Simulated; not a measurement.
# DyO6P3H3, PBE: a self-consistent calculation at fixed positions

Program: an electronic-structure code (development build), plane waves with its own PAW datasets. The cell is a known structure type with other elements put in, then strained and with its atoms displaced. It was generated, and needn't be a real material.

## Input

Lengths are in Å, energies in eV and positions fractional. Keys for the starting density, mixing and convergence are left out.

```yaml
crystal:
  lattice:
    - [5.756844, 3.41584, 1.5269]
    - [-5.578667, 3.217787, 1.275322]
    - [-0.082431, -6.692347, 1.534705]
  atoms:
    - { symbol: Dy, position: [0.086503, 0.091531, 0.077873] }
    - { symbol: O, position: [0.182833, 0.17007, 0.7766] }
    - { symbol: O, position: [0.788947, 0.195549, 0.190918] }
    - { symbol: O, position: [0.180003, 0.779118, 0.170111] }
    - { symbol: O, position: [0.471757, 0.460493, 0.717703] }
    - { symbol: O, position: [0.719128, 0.479669, 0.464666] }
    - { symbol: O, position: [0.475303, 0.720448, 0.481541] }
    - { symbol: P, position: [0.449804, 0.449089, 0.902628] }
    - { symbol: P, position: [0.928223, 0.455751, 0.460994] }
    - { symbol: P, position: [0.453078, 0.91158, 0.439026] }
    - { symbol: H, position: [0.705511, 0.693446, 0.220564] }
    - { symbol: H, position: [0.204557, 0.682559, 0.680724] }
    - { symbol: H, position: [0.702981, 0.217966, 0.696867] }
kpoints:
  mp_grid: { grid: [5, 5, 5], shift: [0.5, 0.5, 0.5] }
magnetization:
  spin_polarized: false
scf:
  occupations: { method: fermi_dirac }
  lower_state_search: "off"
hamiltonian:
  pseudopotentials: { kind: paw }
  xc: pbe
basis:
  ecutwfc: 420
```

## Result

- Free energy: -16314.9496 eV per cell, -1254.9961 eV per atom (its zero depends on the PAW datasets)
- Energy extrapolated to zero smearing: -16314.4787 eV per cell
- Valence electrons: 74
- k-points at the start of the run: 63
- Spin: not polarised

Electrons near each atom are the smooth valence density's integral over a sphere (radii in Å: Dy 1.40, O 0.95, P 1.39, H 0.66). The spheres may overlap, only waves up to 11 Å⁻¹ are summed, and the values aren't ionic charges.

| Atom | Electrons |
|---|---|
| Dy 1 | 17.74 |
| O 2 | 6.04 |
| O 3 | 6.18 |
| O 4 | 6.04 |
| O 5 | 6.03 |
| O 6 | 5.85 |
| O 7 | 5.94 |
| P 8 | 9.31 |
| P 9 | 9.19 |
| P 10 | 8.89 |
| H 11 | 0.84 |
| H 12 | 1.02 |
| H 13 | 0.92 |

Long-wave Fourier components of the smooth valence density, as its integral over the cell times exp(-iG·r), in electrons:

| h k l | d, Å | Re | Im |
|---|---|---|---|
| 1 0 -1 | 5.837 | 14.7 | -1.06 |
| 1 -1 0 | 5.661 | 15.2 | -0.14 |
| 0 1 -1 | 5.658 | 15.3 | -1.51 |
| 0 0 1 | 4.017 | 3.91 | -7.32 |
| 1 0 0 | 4.014 | 4.30 | -8.35 |
| 0 1 0 | 3.882 | 3.43 | -8.62 |
| 2 -1 -1 | 3.336 | 0.16 | 1.31 |
| 1 1 -2 | 3.334 | -0.15 | -1.99 |
| 1 -1 1 | 3.319 | 14.6 | 9.86 |
| 1 -2 1 | 3.236 | -0.04 | 1.95 |
| 1 -1 -1 | 3.234 | 13.3 | -10.2 |
| 1 1 -1 | 3.230 | 14.5 | 7.70 |
| 2 0 -2 | 2.918 | 21.8 | -1.74 |
| 0 1 -2 | 2.886 | 5.22 | 15.8 |

This state isn't known to be the ground state.
